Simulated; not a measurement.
# Fe2K2S4, r2SCAN: a self-consistent calculation at fixed positions

Program: an electronic-structure code (development build), plane waves with its own PAW datasets. The cell matches entry 1008340 of the Crystallography Open Database, at 1.010 times its volume per atom.

## Input

Lengths are in Å, energies in eV and positions fractional. Keys for the starting density, mixing and convergence are left out.

```yaml
crystal:
  lattice:
    - [3.52609216, 5.6197721, 0.0]
    - [3.52609216, -5.6197721, 0.0]
    - [2.13853376, 0.0, -4.96561879]
  atoms:
    - { symbol: Fe, position: [0.999, 0.001, 0.75] }
    - { symbol: Fe, position: [0.001, 0.999, 0.25] }
    - { symbol: K, position: [0.35, 0.65, 0.75] }
    - { symbol: K, position: [0.65, 0.35, 0.25] }
    - { symbol: S, position: [0.313, 0.083, 0.878] }
    - { symbol: S, position: [0.917, 0.687, 0.622] }
    - { symbol: S, position: [0.687, 0.917, 0.122] }
    - { symbol: S, position: [0.083, 0.313, 0.378] }
kpoints:
  mp_grid: { grid: [3, 3, 4], shift: [0.0, 0.0, 0.5] }
magnetization:
  spin_polarized: true
scf:
  occupations: { method: gaussian, width: 0.2375 }
hamiltonian:
  pseudopotentials: { kind: paw }
  xc: r2scan
basis:
  ecutwfc: 500
```

## Result

- Free energy: -15688.1236 eV per cell, -1961.0155 eV per atom (its zero depends on the PAW datasets)
- Energy extrapolated to zero smearing: -15688.1236 eV per cell
- Valence electrons: 74
- k-points at the start of the run: 18 (the crystal's symmetry wasn't imposed)
- Spin: collinear
- Total spin moment of the cell: about 0.0 μB

Electrons near each atom are the smooth valence density's integral over a sphere (radii in Å: Fe 1.40, K 1.40, S 1.32). The spheres may overlap, only waves up to 11 Å⁻¹ are summed, and the values aren't ionic charges. The spin moments are the program's own, from other spheres that don't overlap.

| Atom | Electrons | Spin moment, μB |
|---|---|---|
| Fe 1 | 15.72 | 3.29 |
| Fe 2 | 15.72 | -3.29 |
| K 3 | 7.82 | 0.00 |
| K 4 | 7.82 | 0.00 |
| S 5 | 5.39 | 0.03 |
| S 6 | 5.39 | 0.03 |
| S 7 | 5.39 | -0.03 |
| S 8 | 5.39 | -0.03 |

Long-wave Fourier components of the smooth valence density, as its integral over the cell times exp(-iG·r), in electrons:

| h k l | d, Å | Re | Im |
|---|---|---|---|
| 1 -1 0 | 5.620 | 26.3 | 0.00 |
| 0 1 0 | 5.612 | 24.5 | 0.00 |
| 1 0 0 | 5.612 | 24.5 | 0.00 |
| 0 1 1 | 4.578 | -5.37 | 0.00 |
| 1 0 1 | 4.578 | 5.37 | 0.00 |
| 1 -1 1 | 3.721 | -1.70 | 0.00 |
| 1 -1 -1 | 3.721 | 1.70 | 0.00 |
| 1 -2 0 | 3.243 | 31.5 | 0.00 |
| 2 -1 0 | 3.243 | 31.5 | 0.00 |
| 1 1 0 | 3.239 | 24.9 | 0.00 |
| 0 1 -1 | 3.212 | 15.6 | 0.00 |
| 1 0 -1 | 3.212 | -15.6 | 0.00 |
| 1 -2 -1 | 3.001 | 1.28 | 0.00 |
| 2 -1 1 | 3.001 | -1.28 | 0.00 |

This state isn't known to be the ground state.
